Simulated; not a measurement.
# Mo2Se4, CAM-B3LYP: a self-consistent calculation at fixed positions

Program: an electronic-structure code (development build), plane waves with its own PAW datasets. The cell is a known structure type with other elements put in, at an estimated volume. It was generated, and needn't be a real material.

## Input

Lengths are in Å, energies in eV and positions fractional. Keys for the starting density, mixing and convergence are left out.

```yaml
crystal:
  lattice:
    - [3.257761, 0.0, 0.0]
    - [-1.628881, 2.821308, 0.0]
    - [0.0, 0.0, 12.864285]
  atoms:
    - { symbol: Mo, position: [0.33333, 0.66667, 0.25] }
    - { symbol: Mo, position: [0.66666, 0.33333, 0.75] }
    - { symbol: Se, position: [0.33333, 0.66667, 0.6211] }
    - { symbol: Se, position: [0.66666, 0.33333, 0.1211] }
    - { symbol: Se, position: [0.33333, 0.66667, 0.8789] }
    - { symbol: Se, position: [0.66667, 0.33334, 0.3789] }
kpoints:
  mp_grid: { grid: [4, 4, 1], shift: [0, 0, 0] }
magnetization:
  spin_polarized: false
scf:
  occupations: { method: methfessel_paxton, width: 0.0159 }
hamiltonian:
  pseudopotentials: { kind: paw }
  xc: cam_b3lyp
basis:
  ecutwfc: 420
```

## Result

The hybrid ran on the mesh above. Its free energy and density were then corrected to a 6×6×2 mesh, by adding the change that a BLYP run showed between the two meshes.

- Free energy: -31873.6968 eV per cell, -5312.2828 eV per atom (its zero depends on the PAW datasets)
- Valence electrons: 92
- k-points at the start of the run: 4
- Spin: not polarised

Electrons near each atom are the smooth valence density's integral over a sphere (radii in Å: Mo 1.40, Se 1.40). The spheres may overlap, only waves up to 11 Å⁻¹ are summed, and the values aren't ionic charges.

| Atom | Electrons |
|---|---|
| Mo 1 | 12.85 |
| Mo 2 | 12.85 |
| Se 3 | 15.29 |
| Se 4 | 15.29 |
| Se 5 | 15.29 |
| Se 6 | 15.29 |

Long-wave Fourier components of the smooth valence density, as its integral over the cell times exp(-iG·r), in electrons:

| h k l | d, Å | Re | Im |
|---|---|---|---|
| 0 0 2 | 6.432 | -21.3 | 0.00 |
| 0 0 4 | 3.216 | -28.7 | 0.00 |
| 1 0 0 | 2.821 | -28.2 | 0.00 |
| 0 1 0 | 2.821 | -28.2 | 0.00 |
| 1 -1 0 | 2.821 | -28.2 | 0.00 |
| 0 1 1 | 2.756 | -12.5 | 0.00 |
| 0 1 -1 | 2.756 | 12.5 | 0.00 |
| 1 0 1 | 2.756 | 12.5 | 0.00 |
| 1 0 -1 | 2.756 | -12.5 | 0.00 |
| 1 -1 1 | 2.756 | -12.5 | 0.00 |
| 1 -1 -1 | 2.756 | 12.5 | 0.00 |
| 0 1 2 | 2.584 | 5.41 | 0.00 |
| 0 1 -2 | 2.584 | 5.41 | 0.00 |
| 1 0 2 | 2.584 | 5.41 | 0.00 |

This state isn't known to be the ground state.
